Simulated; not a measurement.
# OSc, a composed functional: a self-consistent calculation at fixed positions

Program: an electronic-structure code (development build), plane waves with its own PAW datasets. The cell is a known structure type with other elements put in, then strained and with its atoms displaced. It was generated, and needn't be a real material.

## Input

Lengths are in Å, energies in eV and positions fractional. Keys for the starting density, mixing and convergence are left out.

```yaml
crystal:
  lattice:
    - [-0.002451, 2.177141, 2.183389]
    - [2.221462, -0.010935, 2.191872]
    - [2.198429, 2.162591, 0.012099]
  atoms:
    - { symbol: O, position: [0.989818, 0.00047, 0.995409] }
    - { symbol: Sc, position: [0.523433, 0.479773, 0.544887] }
kpoints:
  mp_grid: { grid: [7, 7, 7], shift: [0.0, 0.0, 0.0] }
magnetization:
  spin_polarized: false
scf:
  occupations: { method: fermi_dirac, width: 0.0112 }
  lower_state_search: "off"
hamiltonian:
  pseudopotentials: { kind: paw }
  xc:
    exchange: { pbe: { weight: 1.0, kappa: 1.238, mu: 0.2429 } }
    correlation: pbe
basis:
  ecutwfc: 420
```

## Result

- Free energy: -2719.2800 eV per cell, -1359.6400 eV per atom (its zero depends on the PAW datasets)
- Energy extrapolated to zero smearing: -2719.2798 eV per cell
- Valence electrons: 17
- k-points at the start of the run: 172
- Spin: not polarised

Electrons near each atom are the smooth valence density's integral over a sphere (radii in Å: O 0.95, Sc 1.40). The spheres may overlap, only waves up to 11 Å⁻¹ are summed, and the values aren't ionic charges.

| Atom | Electrons |
|---|---|
| O 1 | 5.80 |
| Sc 2 | 10.25 |

Long-wave Fourier components of the smooth valence density, as the integral over the cell of the density times exp(-iG·r), in electrons:

| h k l | d, Å | Re | Im |
|---|---|---|---|
| 0 1 0 | 2.544 | -1.50 | -0.72 |
| 1 0 0 | 2.531 | -1.48 | 1.07 |
| 1 1 1 | 2.527 | -1.30 | 2.00 |
| 0 0 1 | 2.509 | -1.30 | 1.64 |
| 0 1 1 | 2.211 | 8.13 | -0.64 |
| 1 1 0 | 2.182 | 8.05 | 0.12 |
| 1 0 1 | 2.175 | 7.57 | -1.59 |
| 1 2 1 | 1.560 | 4.55 | -0.28 |
| 1 -1 0 | 1.560 | 4.49 | -0.56 |
| 1 0 -1 | 1.546 | 4.48 | 0.41 |
| 2 1 1 | 1.542 | 4.19 | -0.79 |
| 1 1 2 | 1.542 | 4.05 | -1.15 |
| 0 1 -1 | 1.539 | 4.24 | 0.93 |
| 0 2 1 | 1.337 | -0.38 | 0.07 |

This state isn't known to be the ground state.
